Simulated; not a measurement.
# SbSe4Ag2Hg, r2SCAN: a self-consistent calculation at fixed positions

Program: an electronic-structure code (development build), plane waves with its own PAW datasets. The cell is a known structure type with other elements put in, at an estimated volume. It was generated, and needn't be a real material.

## Input

Lengths are in Å, energies in eV and positions fractional. Keys for the starting density, mixing and convergence are left out.

```yaml
crystal:
  lattice:
    - [0.0, 6.022906, 0.0]
    - [6.022906, 0.0, 0.0]
    - [3.011453, 3.011453, -5.899065]
  atoms:
    - { symbol: Sb, position: [0.5, 0.5, 0.0] }
    - { symbol: Se, position: [0.3973, 0.3973, 0.7236] }
    - { symbol: Se, position: [0.6027, 0.1209, 0.2764] }
    - { symbol: Se, position: [0.8791, 0.8791, 0.7236] }
    - { symbol: Se, position: [0.1209, 0.6027, 0.2764] }
    - { symbol: Ag, position: [0.75, 0.25, 0.5] }
    - { symbol: Ag, position: [0.25, 0.75, 0.5] }
    - { symbol: Hg, position: [0.0, 0.0, 0.0] }
kpoints:
  mp_grid: { grid: [4, 4, 3], shift: [0.5, 0.5, 0.0] }
magnetization:
  spin_polarized: false
scf:
  occupations: { method: gaussian, width: 0.1751 }
  lower_state_search: "off"
hamiltonian:
  pseudopotentials: { kind: paw }
  xc: r2scan
basis:
  ecutwfc: 500
```

## Result

- Free energy: -57448.0505 eV per cell, -7181.0063 eV per atom (its zero depends on the PAW datasets)
- Energy extrapolated to zero smearing: -57448.0299 eV per cell
- Valence electrons: 137
- k-points at the start of the run: 16
- Spin: not polarised

Electrons near each atom are the smooth valence density's integral over a sphere (radii in Å: Sb 1.40, Se 1.40, Ag 1.40, Hg 1.40). The spheres may overlap, only waves up to 11 Å⁻¹ are summed, and the values aren't ionic charges.

| Atom | Electrons |
|---|---|
| Sb 1 | 13.03 |
| Se 2 | 15.11 |
| Se 3 | 15.11 |
| Se 4 | 15.11 |
| Se 5 | 15.11 |
| Ag 6 | 18.26 |
| Ag 7 | 18.26 |
| Hg 8 | 18.50 |

Long-wave Fourier components of the smooth valence density, as its integral over the cell times exp(-iG·r), in electrons:

| h k l | d, Å | Re | Im |
|---|---|---|---|
| 0 0 1 | 5.899 | -13.2 | 0.00 |
| 0 1 0 | 5.364 | 2.73 | 0.00 |
| 0 1 1 | 5.364 | 2.73 | 0.00 |
| 1 0 0 | 5.364 | 2.73 | 0.00 |
| 1 0 1 | 5.364 | 2.73 | 0.00 |
| 1 1 1 | 4.259 | -3.95 | 0.00 |
| 1 -1 0 | 4.259 | -3.94 | 0.00 |
| 1 1 0 | 3.453 | 51.2 | 46.5 |
| 1 1 2 | 3.453 | 51.2 | -46.5 |
| 1 -1 1 | 3.453 | 51.2 | 46.5 |
| 1 -1 -1 | 3.453 | 51.2 | -46.5 |
| 0 1 -1 | 3.293 | 6.30 | 0.00 |
| 1 0 -1 | 3.293 | 6.30 | 0.00 |
| 0 1 2 | 3.293 | 6.30 | 0.00 |

This state isn't known to be the ground state.
